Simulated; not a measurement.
# NdGa2, PBE: a self-consistent calculation at fixed positions

Program: an electronic-structure code (development build), plane waves with its own PAW datasets. The cell is strained, with displaced atoms. It was generated, and needn't be a real material.

## Input

Lengths are in Å, energies in eV and positions fractional. Keys for the starting density, mixing and convergence are left out.

```yaml
crystal:
  lattice:
    - [4.211618, 0.081077, 0.130883]
    - [-2.035594, 3.602365, -0.082379]
    - [0.130883, -0.019558, 4.110495]
  atoms:
    - { symbol: Nd, position: [0.960177, 0.923114, 0.970545] }
    - { symbol: Ga, position: [0.346624, 0.681249, 0.500108] }
    - { symbol: Ga, position: [0.598645, 0.314974, 0.508082] }
kpoints:
  mp_grid: { grid: [5, 5, 5], shift: [0.5, 0.0, 0.0] }
magnetization:
  spin_polarized: false
scf:
  occupations: { method: gaussian, width: 0.2527 }
  lower_state_search: "off"
hamiltonian:
  pseudopotentials: { kind: paw }
  xc: pbe
basis:
  ecutwfc: 420
```

## Result

- Free energy: -14896.5614 eV per cell, -4965.5205 eV per atom (its zero depends on the PAW datasets)
- Energy extrapolated to zero smearing: -14896.2616 eV per cell
- Valence electrons: 40
- k-points at the start of the run: 63
- Spin: not polarised

Electrons near each atom are the smooth valence density's integral over a sphere (radii in Å: Nd 1.40, Ga 1.40). The spheres may overlap, only waves up to 11 Å⁻¹ are summed, and the values aren't ionic charges.

| Atom | Electrons |
|---|---|
| Nd 1 | 11.54 |
| Ga 2 | 12.40 |
| Ga 3 | 12.39 |

Long-wave Fourier components of the smooth valence density, as its integral over the cell times exp(-iG·r), in electrons:

| h k l | d, Å | Re | Im |
|---|---|---|---|
| 0 0 1 | 4.104 | -12.2 | 2.23 |
| 1 0 0 | 3.703 | -6.09 | -0.40 |
| 0 1 0 | 3.641 | -1.06 | 3.69 |
| 1 -1 0 | 3.580 | 0.59 | -3.02 |
| 1 0 1 | 2.820 | 17.3 | 4.27 |
| 1 -1 1 | 2.781 | 12.5 | 0.62 |
| 0 1 -1 | 2.739 | 12.1 | 1.92 |
| 0 1 1 | 2.708 | 11.8 | 3.36 |
| 1 0 -1 | 2.684 | 17.5 | 2.76 |
| 1 -1 -1 | 2.622 | 10.5 | -1.09 |
| 1 1 0 | 2.138 | 16.1 | 4.96 |
| 2 -1 0 | 2.102 | 16.0 | 4.36 |
| 1 -2 0 | 2.067 | 16.5 | -0.20 |
| 0 0 2 | 2.052 | 17.2 | 0.49 |

This state isn't known to be the ground state.
